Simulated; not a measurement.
# Ba2BiSbO6, r2SCANh: a self-consistent calculation at fixed positions

Program: an electronic-structure code (development build), plane waves with its own PAW datasets. The cell is strained, with displaced atoms. It was generated, and needn't be a real material.

## Input

Lengths are in Å, energies in eV and positions fractional. Keys for the starting density, mixing and convergence are left out.

```yaml
crystal:
  lattice:
    - [-0.022097, 5.994874, -0.006774]
    - [3.002066, -3.013305, 4.237718]
    - [3.016724, 2.991028, -4.241229]
  atoms:
    - { symbol: Ba, position: [0.244632, 0.765825, 0.270359] }
    - { symbol: Ba, position: [0.736652, 0.21142, 0.734836] }
    - { symbol: Bi, position: [0.994769, 0.000109, 0.996828] }
    - { symbol: Sb, position: [0.506749, 0.500588, 0.493835] }
    - { symbol: O, position: [0.266494, 0.31684, 0.76761] }
    - { symbol: O, position: [0.728053, 0.684804, 0.220875] }
    - { symbol: O, position: [0.228715, 0.24171, 0.313067] }
    - { symbol: O, position: [0.29697, 0.751428, 0.695098] }
    - { symbol: O, position: [0.752226, 0.75034, 0.691535] }
    - { symbol: O, position: [0.706402, 0.244444, 0.287988] }
kpoints:
  mp_grid: { grid: [2, 2, 2], shift: [0, 0, 0] }
magnetization:
  spin_polarized: false
scf:
  occupations: { method: fermi_dirac, width: 0.0137 }
hamiltonian:
  pseudopotentials: { kind: paw }
  xc: r2scanh
basis:
  ecutwfc: 500
```

## Result

The hybrid ran on the mesh above. Its free energy and density were then corrected to a 4×4×4 mesh, by adding the change that an r2SCAN run showed between the two meshes.

- Free energy: -34254.9118 eV per cell, -3425.4912 eV per atom (its zero depends on the PAW datasets)
- Valence electrons: 86
- k-points at the start of the run: 8
- Spin: not polarised

Electrons near each atom are the smooth valence density's integral over a sphere (radii in Å: Ba 1.40, Bi 1.40, Sb 1.40, O 0.95). The spheres may overlap, only waves up to 11 Å⁻¹ are summed, and the values aren't ionic charges.

| Atom | Electrons |
|---|---|
| Ba 1 | 7.36 |
| Ba 2 | 7.37 |
| Bi 3 | 12.67 |
| Sb 4 | 14.24 |
| O 5 | 5.76 |
| O 6 | 5.77 |
| O 7 | 5.76 |
| O 8 | 5.77 |
| O 9 | 5.82 |
| O 10 | 5.78 |

Long-wave Fourier components of the smooth valence density, as the integral over the cell of the density times exp(-iG·r), in electrons:

| h k l | d, Å | Re | Im |
|---|---|---|---|
| 0 0 1 | 4.918 | -7.53 | -0.23 |
| 1 -1 1 | 4.899 | -5.81 | 0.41 |
| 0 1 0 | 4.895 | -2.20 | 0.22 |
| 1 0 0 | 4.888 | -4.34 | 0.85 |
| 1 -1 0 | 4.263 | 20.8 | 0.92 |
| 0 1 -1 | 4.236 | 19.8 | -1.24 |
| 1 0 1 | 4.232 | 21.0 | 0.58 |
| 0 1 1 | 3.009 | 13.4 | 0.38 |
| 1 0 -1 | 3.008 | 14.7 | 1.18 |
| 1 -2 1 | 3.002 | 14.8 | -0.90 |
| 1 -1 2 | 3.001 | 15.9 | 0.42 |
| 2 -1 1 | 2.997 | 14.7 | 0.31 |
| 1 1 0 | 2.986 | 14.8 | -0.14 |
| 1 -1 -1 | 2.573 | 4.60 | 0.12 |

This state isn't known to be the ground state.
